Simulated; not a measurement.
# F6PtMn, r2SCAN +U: a self-consistent calculation at fixed positions

Program: an electronic-structure code (development build), plane waves with its own PAW datasets. The cell is strained, with displaced atoms. It was generated, and needn't be a real material.

## Input

Lengths are in Å, energies in eV and positions fractional. Keys for the starting density, mixing and convergence are left out.

```yaml
crystal:
  lattice:
    - [5.096777, -0.043424, 0.023673]
    - [-2.585995, 4.426723, -0.011248]
    - [0.047131, -2.936037, 4.809785]
  atoms:
    - { symbol: F, position: [0.259935, 0.892887, 0.728325] }
    - { symbol: F, position: [0.873867, 0.101855, 0.767794] }
    - { symbol: F, position: [0.608493, 0.438463, 0.754082] }
    - { symbol: F, position: [0.761794, 0.089842, 0.23169] }
    - { symbol: F, position: [0.158641, 0.904485, 0.245897] }
    - { symbol: F, position: [0.305982, 0.4987, 0.268561] }
    - { symbol: Pt, position: [0.96965, 0.964929, 0.956237] }
    - { symbol: Mn, position: [0.489177, 0.988017, 0.50957] }
kpoints:
  mp_grid: { grid: [4, 5, 4], shift: [0.5, 0.0, 0.0] }
magnetization:
  spin_polarized: true
scf:
  occupations: { method: fermi_dirac, width: 0.0406 }
hamiltonian:
  pseudopotentials: { kind: paw }
  xc: r2scan
  hubbard:
    projectors: all-electron-ortho-atomic
    sites: [{ species: Mn, l: d, u_eff: 1.77 }]
basis:
  ecutwfc: 500
```

## Result

- Free energy: -21295.6422 eV per cell, -2661.9553 eV per atom (its zero depends on the PAW datasets)
- Energy extrapolated to zero smearing: -21295.6408 eV per cell
- Valence electrons: 75
- k-points at the start of the run: 40
- Spin: collinear
- Total spin moment of the cell: about 5.0 μB

Electrons near each atom are the smooth valence density's integral over a sphere (radii in Å: F 0.96, Pt 1.40, Mn 1.40). The spheres may overlap, only waves up to 11 Å⁻¹ are summed, and the values aren't ionic charges. The spin moments are the program's own, from other spheres that don't overlap.

| Atom | Electrons | Spin moment, μB |
|---|---|---|
| F 1 | 6.84 | 0.04 |
| F 2 | 6.96 | 0.03 |
| F 3 | 6.79 | 0.06 |
| F 4 | 6.76 | 0.03 |
| F 5 | 6.74 | 0.03 |
| F 6 | 6.75 | 0.03 |
| Pt 7 | 17.66 | 0.31 |
| Mn 8 | 15.31 | 3.44 |

Eigenvalues of the Hubbard occupation matrices (spin up; spin down):

- Mn 8 3d: 0.64 0.95 0.99 0.99 0.99; 0.05 0.05 0.06 0.10 0.15

Long-wave Fourier components of the smooth valence density, as its integral over the cell times exp(-iG·r), in electrons:

| h k l | d, Å | Re | Im |
|---|---|---|---|
| 0 0 1 | 4.810 | 1.45 | 4.42 |
| 1 -1 0 | 4.238 | 0.25 | 0.82 |
| 0 1 -1 | 4.212 | 0.40 | -3.40 |
| 1 0 0 | 4.200 | 2.07 | -1.11 |
| 1 -1 1 | 3.797 | 32.3 | 3.81 |
| 0 1 0 | 3.760 | 31.5 | 1.65 |
| 1 0 -1 | 3.730 | 31.2 | 5.55 |
| 1 0 1 | 2.796 | 13.3 | 4.67 |
| 0 1 -2 | 2.790 | 11.0 | 3.22 |
| 1 -1 -1 | 2.790 | 11.8 | -2.18 |
| 1 -2 1 | 2.563 | 3.66 | 1.50 |
| 2 -1 0 | 2.548 | 7.55 | 6.57 |
| 1 1 -1 | 2.526 | 7.13 | 0.30 |
| 1 -1 2 | 2.429 | -2.70 | 6.80 |

This state isn't known to be the ground state.
